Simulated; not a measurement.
# O8Lu2V2, r2SCAN with spin-orbit coupling: a self-consistent calculation at fixed positions

Program: an electronic-structure code (development build), plane waves with its own PAW datasets. The cell is strained, with displaced atoms. It was generated, and needn't be a real material.

## Input

Lengths are in Å, energies in eV and positions fractional. Keys for the starting density, mixing and convergence are left out.

```yaml
crystal:
  lattice:
    - [-3.48411967, 3.51150381, 3.07984698]
    - [3.52443005, -3.53371614, 3.15065218]
    - [3.45869296, 3.50828943, -3.10500181]
  atoms:
    - { symbol: O, position: [0.52298553, 0.33733285, 0.16881078] }
    - { symbol: O, position: [0.09533796, 0.40665817, 0.31061889] }
    - { symbol: O, position: [0.15950965, 0.35562351, 0.81043638] }
    - { symbol: O, position: [0.10183552, 0.81195431, 0.69195248] }
    - { symbol: O, position: [0.20304975, 0.87987259, 0.30360836] }
    - { symbol: O, position: [0.6513196, 0.45537937, 0.80430957] }
    - { symbol: O, position: [0.56861487, 0.90188948, 0.69337722] }
    - { symbol: O, position: [0.66950329, 0.84166738, 0.20352137] }
    - { symbol: Lu, position: [0.99361163, 0.00157552, 0.98620533] }
    - { symbol: Lu, position: [0.73185065, 0.23146142, 0.49325162] }
    - { symbol: V, position: [0.50927585, 0.49572966, 0.99891012] }
    - { symbol: V, position: [0.25921377, 0.75818115, 0.48676205] }
kpoints:
  mp_grid: { grid: [4, 4, 4], shift: [0.0, 0.0, 0.5] }
magnetization:
  noncollinear: true
  spin_orbit: true
scf:
  occupations: { method: fermi_dirac }
hamiltonian:
  pseudopotentials: { kind: paw_fr }
  xc: r2scan
basis:
  ecutwfc: 500
```

## Result

- Free energy: -39832.6167 eV per cell, -3319.3847 eV per atom (its zero depends on the PAW datasets)
- Energy extrapolated to zero smearing: -39832.6167 eV per cell
- Valence electrons: 124
- k-points at the start of the run: 32
- Spin: spinor wavefunctions, with every site's spin moment under 0.01 μB

Electrons near each atom are the smooth valence density's integral over a sphere (radii in Å: O 0.95, Lu 1.40, V 1.40). The spheres may overlap, only waves up to 11 Å⁻¹ are summed, and the values aren't ionic charges.

| Atom | Electrons |
|---|---|
| O 1 | 5.94 |
| O 2 | 5.82 |
| O 3 | 5.80 |
| O 4 | 5.78 |
| O 5 | 6.05 |
| O 6 | 5.90 |
| O 7 | 6.01 |
| O 8 | 5.83 |
| Lu 9 | 22.82 |
| Lu 10 | 22.80 |
| V 11 | 16.27 |
| V 12 | 16.89 |

Long-wave Fourier components of the smooth valence density, as its integral over the cell times exp(-iG·r), in electrons:

| h k l | d, Å | Re | Im |
|---|---|---|---|
| 1 -1 0 | 4.968 | -0.28 | -0.26 |
| 0 0 1 | 4.933 | 0.37 | 0.42 |
| 0 1 0 | 4.679 | 10.8 | -7.69 |
| 0 1 -1 | 4.676 | 3.20 | 3.98 |
| 1 0 0 | 4.643 | 4.81 | 7.74 |
| 1 0 -1 | 4.619 | 9.32 | -6.72 |
| 1 -1 1 | 3.510 | 61.2 | 1.95 |
| 1 -1 -1 | 3.491 | 59.3 | -3.41 |
| 1 1 -1 | 3.115 | -1.56 | -2.81 |
| 1 -2 1 | 2.821 | 6.64 | 6.16 |
| 1 -2 0 | 2.817 | 0.05 | -1.95 |
| 0 1 1 | 2.797 | 0.98 | 3.23 |
| 0 1 -2 | 2.795 | 5.24 | -7.38 |
| 1 0 1 | 2.794 | 5.54 | -1.65 |

This state isn't known to be the ground state.
